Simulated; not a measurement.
# Pd5I2Al, a composed functional: a self-consistent calculation at fixed positions

Program: an electronic-structure code (development build), plane waves with its own PAW datasets. The cell is strained, with displaced atoms. It was generated, and needn't be a real material.

## Input

Lengths are in Å, energies in eV and positions fractional. Keys for the starting density, mixing and convergence are left out.

```yaml
crystal:
  lattice:
    - [-0.034416, 4.166728, 0.052593]
    - [4.197973, -0.034416, 0.014763]
    - [2.046148, 1.939224, -10.199981]
  atoms:
    - { symbol: Pd, position: [0.976275, 0.991807, 0.00603] }
    - { symbol: I, position: [0.205419, 0.198602, 0.629339] }
    - { symbol: I, position: [0.829944, 0.817732, 0.371723] }
    - { symbol: Pd, position: [0.586671, 0.095884, 0.825121] }
    - { symbol: Pd, position: [0.094592, 0.580009, 0.822933] }
    - { symbol: Pd, position: [0.387096, 0.934451, 0.177937] }
    - { symbol: Pd, position: [0.889077, 0.427813, 0.174803] }
    - { symbol: Al, position: [0.48097, 0.519738, 0.005972] }
kpoints:
  mp_grid: { grid: [5, 5, 2], shift: [0.5, 0.0, 0.0] }
magnetization:
  spin_polarized: false
scf:
  occupations: { method: fermi_dirac }
  lower_state_search: "off"
hamiltonian:
  pseudopotentials: { kind: paw }
  xc: { exchange: pbe, correlation: pbe }
basis:
  ecutwfc: 420
```

## Result

- Free energy: -50430.5185 eV per cell, -6303.8148 eV per atom (its zero depends on the PAW datasets)
- Energy extrapolated to zero smearing: -50430.4468 eV per cell
- Valence electrons: 127
- k-points at the start of the run: 26
- Spin: not polarised

Electrons near each atom are the smooth valence density's integral over a sphere (radii in Å: Pd 1.40, I 1.40, Al 1.40). The spheres may overlap, only waves up to 11 Å⁻¹ are summed, and the values aren't ionic charges.

| Atom | Electrons |
|---|---|
| Pd 1 | 17.29 |
| I 2 | 15.03 |
| I 3 | 15.03 |
| Pd 4 | 17.18 |
| Pd 5 | 17.17 |
| Pd 6 | 17.22 |
| Pd 7 | 17.23 |
| Al 8 | 1.99 |

Long-wave Fourier components of the smooth valence density, as its integral over the cell times exp(-iG·r), in electrons:

| h k l | d, Å | Re | Im |
|---|---|---|---|
| 0 0 1 | 10.231 | 28.5 | -0.71 |
| 0 0 2 | 5.115 | -21.1 | -1.18 |
| 0 1 0 | 4.118 | 21.5 | -1.32 |
| 0 1 1 | 4.106 | 23.7 | -2.22 |
| 1 0 0 | 4.102 | 22.0 | 0.16 |
| 1 0 1 | 4.062 | 23.1 | -0.04 |
| 1 0 -1 | 3.595 | -9.74 | 4.81 |
| 0 1 -1 | 3.587 | -9.92 | 2.36 |
| 0 1 2 | 3.563 | -8.80 | 1.48 |
| 1 0 2 | 3.516 | -8.45 | 3.48 |
| 0 0 3 | 3.410 | -19.9 | -1.54 |
| 1 -1 0 | 2.982 | -13.5 | -5.76 |
| 1 0 -2 | 2.957 | 28.6 | 2.04 |
| 0 1 -2 | 2.941 | 28.7 | 1.46 |

This state isn't known to be the ground state.
